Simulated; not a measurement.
# BeBi2Mg2, a composed functional: a self-consistent calculation at fixed positions

Program: an electronic-structure code (development build), plane waves with its own PAW datasets. The cell is a known structure type with other elements put in, then strained and with its atoms displaced. It was generated, and needn't be a real material.

## Input

Lengths are in Å, energies in eV and positions fractional. Keys for the starting density, mixing and convergence are left out.

```yaml
crystal:
  lattice:
    - [2.235646, 3.815943, -0.024159]
    - [-2.181797, 3.784853, 0.006171]
    - [-0.049068, -0.016802, 7.238325]
  atoms:
    - { symbol: Be, position: [0.953882, 0.048924, 0.980905] }
    - { symbol: Bi, position: [0.710493, 0.654234, 0.232331] }
    - { symbol: Bi, position: [0.308889, 0.33186, 0.7818] }
    - { symbol: Mg, position: [0.659989, 0.613876, 0.654332] }
    - { symbol: Mg, position: [0.354305, 0.242469, 0.356045] }
kpoints:
  mp_grid: { grid: [5, 5, 3], shift: [0.0, 0.5, 0.0] }
magnetization:
  spin_polarized: false
scf:
  occupations: { method: fermi_dirac }
  lower_state_search: "off"
hamiltonian:
  pseudopotentials: { kind: paw }
  xc: { exchange: r2scan, correlation: pbesol }
basis:
  ecutwfc: 500
```

## Result

- Free energy: -28800.3053 eV per cell, -5760.0611 eV per atom (its zero depends on the PAW datasets)
- Energy extrapolated to zero smearing: -28800.2941 eV per cell
- Valence electrons: 52
- k-points at the start of the run: 38
- Spin: not polarised

Electrons near each atom are the smooth valence density's integral over a sphere (radii in Å: Be 1.31, Bi 1.40, Mg 1.40). The spheres may overlap, only waves up to 11 Å⁻¹ are summed, and the values aren't ionic charges.

| Atom | Electrons |
|---|---|
| Be 1 | 1.17 |
| Bi 2 | 13.14 |
| Bi 3 | 13.13 |
| Mg 4 | 9.03 |
| Mg 5 | 9.12 |

Long-wave Fourier components of the smooth valence density, as its integral over the cell times exp(-iG·r), in electrons:

| h k l | d, Å | Re | Im |
|---|---|---|---|
| 0 0 1 | 7.238 | -5.21 | 0.30 |
| 1 0 0 | 3.842 | -14.2 | 1.01 |
| 1 1 0 | 3.800 | -19.6 | -3.03 |
| 0 1 0 | 3.796 | -15.3 | -3.35 |
| 0 0 2 | 3.619 | -22.1 | 2.10 |
| 1 0 -1 | 3.414 | -2.46 | 0.25 |
| 0 1 1 | 3.374 | 7.28 | -3.24 |
| 1 0 1 | 3.374 | 11.7 | -1.05 |
| 1 1 -1 | 3.371 | 7.37 | -2.15 |
| 1 1 1 | 3.358 | -0.88 | 6.41 |
| 0 1 -1 | 3.349 | -3.08 | 4.96 |
| 1 0 -2 | 2.653 | -7.98 | -0.14 |
| 0 1 2 | 2.632 | 22.7 | 4.51 |
| 1 1 -2 | 2.627 | 23.0 | 6.60 |

This state isn't known to be the ground state.
